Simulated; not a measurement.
# CoSe4GeCu2, PBE0: a self-consistent calculation at fixed positions

Program: an electronic-structure code (development build), plane waves with its own PAW datasets. The cell is a known structure type with other elements put in, then strained and with its atoms displaced. It was generated, and needn't be a real material.

## Input

Lengths are in Å, energies in eV and positions fractional. Keys for the starting density, mixing and convergence are left out.

```yaml
crystal:
  lattice:
    - [0.004054, 5.548329, -0.002893]
    - [5.527203, 0.004054, 0.001755]
    - [2.763877, 2.779079, -5.521748]
  atoms:
    - { symbol: Co, position: [0.01546, 0.017613, 0.957022] }
    - { symbol: Se, position: [0.400071, 0.367269, 0.743651] }
    - { symbol: Se, position: [0.640883, 0.111545, 0.259437] }
    - { symbol: Se, position: [0.879478, 0.919464, 0.734393] }
    - { symbol: Se, position: [0.070697, 0.66383, 0.27366] }
    - { symbol: Ge, position: [0.500716, 0.512689, 0.97381] }
    - { symbol: Cu, position: [0.752199, 0.245364, 0.483363] }
    - { symbol: Cu, position: [0.255611, 0.712494, 0.520165] }
kpoints:
  mp_grid: { grid: [2, 2, 2], shift: [0, 0, 0] }
magnetization:
  spin_polarized: false
scf:
  occupations: { method: fermi_dirac }
hamiltonian:
  pseudopotentials: { kind: paw }
  xc: pbe0
basis:
  ecutwfc: 420
```

## Result

The hybrid ran on the mesh above. Its free energy and density were then corrected to a 4×4×3 mesh, by adding the change that a PBE run showed between the two meshes.

- Free energy: -44550.4024 eV per cell, -5568.8003 eV per atom (its zero depends on the PAW datasets)
- Valence electrons: 133
- k-points at the start of the run: 8
- Spin: not polarised

Electrons near each atom are the smooth valence density's integral over a sphere (radii in Å: Co 1.39, Se 1.40, Ge 1.40, Cu 1.40). The spheres may overlap, only waves up to 11 Å⁻¹ are summed, and the values aren't ionic charges.

| Atom | Electrons |
|---|---|
| Co 1 | 16.75 |
| Se 2 | 15.32 |
| Se 3 | 15.11 |
| Se 4 | 15.28 |
| Se 5 | 15.02 |
| Ge 6 | 12.80 |
| Cu 7 | 18.98 |
| Cu 8 | 18.64 |

Long-wave Fourier components of the smooth valence density, as its integral over the cell times exp(-iG·r), in electrons:

| h k l | d, Å | Re | Im |
|---|---|---|---|
| 0 0 1 | 5.521 | -12.6 | 6.49 |
| 1 0 1 | 4.960 | 9.03 | -4.50 |
| 1 0 0 | 4.956 | 5.38 | 4.69 |
| 0 1 0 | 4.944 | 5.83 | -1.75 |
| 0 1 1 | 4.941 | 8.61 | -0.88 |
| 1 1 1 | 3.919 | -7.14 | 0.54 |
| 1 -1 0 | 3.913 | -5.14 | 2.00 |
| 1 1 2 | 3.196 | 46.1 | -35.6 |
| 1 1 0 | 3.195 | 55.9 | 44.2 |
| 1 -1 1 | 3.194 | 46.9 | 44.1 |
| 1 -1 -1 | 3.191 | 57.3 | -50.2 |
| 1 0 2 | 3.069 | -4.90 | -1.01 |
| 1 0 -1 | 3.066 | -4.91 | 0.69 |
| 0 1 -1 | 3.064 | 3.39 | -2.01 |

This state isn't known to be the ground state.
